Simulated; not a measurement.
# FeAlF5, PBE +U with spin-orbit coupling: a self-consistent calculation at fixed positions

Program: an electronic-structure code (development build), plane waves with its own PAW datasets. The cell is strained, with displaced atoms. It was generated, and needn't be a real material.

## Input

Lengths are in Å, energies in eV and positions fractional. Keys for the starting density, mixing and convergence are left out.

```yaml
crystal:
  lattice:
    - [-0.040075, -0.044329, 3.655625]
    - [3.653874, -3.070323, 1.824615]
    - [3.709564, 3.089024, -1.908304]
  atoms:
    - { symbol: Fe, position: [0.985663, 0.990422, 0.981827], spin: 4, spin_axis: [0.71464, 0.59509, -0.36763] }
    - { symbol: Al, position: [0.02153, 0.501819, 0.517381] }
    - { symbol: F, position: [0.038233, 0.684442, 0.762688] }
    - { symbol: F, position: [0.001406, 0.252037, 0.237988] }
    - { symbol: F, position: [0.497836, 0.499404, 0.496552] }
    - { symbol: F, position: [0.725497, 0.795021, 0.22267] }
    - { symbol: F, position: [0.270295, 0.216885, 0.795932] }
kpoints:
  mp_grid: { grid: [6, 4, 4], shift: [0.0, 0.0, 0.0] }
magnetization:
  noncollinear: true
  spin_orbit: true
scf:
  occupations: { method: fermi_dirac }
hamiltonian:
  pseudopotentials: { kind: paw_fr }
  xc: pbe
  hubbard:
    projectors: all-electron-ortho-atomic
    sites: [{ species: Fe, l: d, u_eff: 5.59 }]
basis:
  ecutwfc: 420
```

## Result

- Free energy: -9064.3208 eV per cell, -1294.9030 eV per atom (its zero depends on the PAW datasets)
- Energy extrapolated to zero smearing: -9064.3208 eV per cell
- Valence electrons: 54
- k-points at the start of the run: 96
- Spin: spinor wavefunctions
- Total spin moment of the cell: about (4.0, -0.3, -0.3) μB

Electrons near each atom are the smooth valence density's integral over a sphere (radii in Å: Fe 1.40, Al 1.40, F 0.96). The spheres may overlap, only waves up to 11 Å⁻¹ are summed, and the values aren't ionic charges. The spin moments are the program's own, under a smooth weight round each atom that overlaps its neighbours', so an atom can show some of a neighbour's spin and they needn't add up to the total.

| Atom | Electrons | Spin moment (x, y, z), μB |
|---|---|---|
| Fe 1 | 15.22 | 3.54, -0.28, -0.27 |
| Al 2 | 5.49 | 0.02, 0.00, 0.00 |
| F 3 | 6.88 | 0.21, -0.02, -0.02 |
| F 4 | 6.77 | 0.25, -0.02, -0.02 |
| F 5 | 6.82 | 0.00, 0.00, 0.00 |
| F 6 | 6.77 | 0.12, -0.01, -0.01 |
| F 7 | 6.81 | 0.14, -0.01, -0.01 |

Eigenvalues of the Hubbard occupation matrices (spin and orbital together):

- Fe 1 3d: 0.03 0.03 0.04 0.09 0.99 0.99 1.00 1.00 1.00 1.00

Long-wave Fourier components of the smooth valence density, as its integral over the cell times exp(-iG·r), in electrons:

| h k l | d, Å | Re | Im |
|---|---|---|---|
| 0 0 1 | 4.714 | 9.55 | 1.29 |
| 0 1 0 | 4.692 | 6.13 | 0.11 |
| 0 1 1 | 3.681 | 19.2 | -1.34 |
| 1 0 -1 | 3.303 | 5.08 | -1.08 |
| 1 1 0 | 3.244 | 4.27 | 2.14 |
| 1 1 -1 | 3.171 | 13.7 | 1.14 |
| 1 0 0 | 3.103 | 15.7 | -0.53 |
| 0 1 -1 | 3.057 | 17.8 | 1.27 |
| 1 0 -2 | 2.429 | -7.39 | -0.41 |
| 1 -1 -1 | 2.392 | -5.04 | 2.01 |
| 1 2 0 | 2.377 | -6.94 | -0.36 |
| 0 0 2 | 2.357 | -3.48 | 3.35 |
| 1 1 1 | 2.353 | -5.74 | 1.69 |
| 0 2 0 | 2.346 | -1.72 | -1.56 |

This state isn't known to be the ground state.
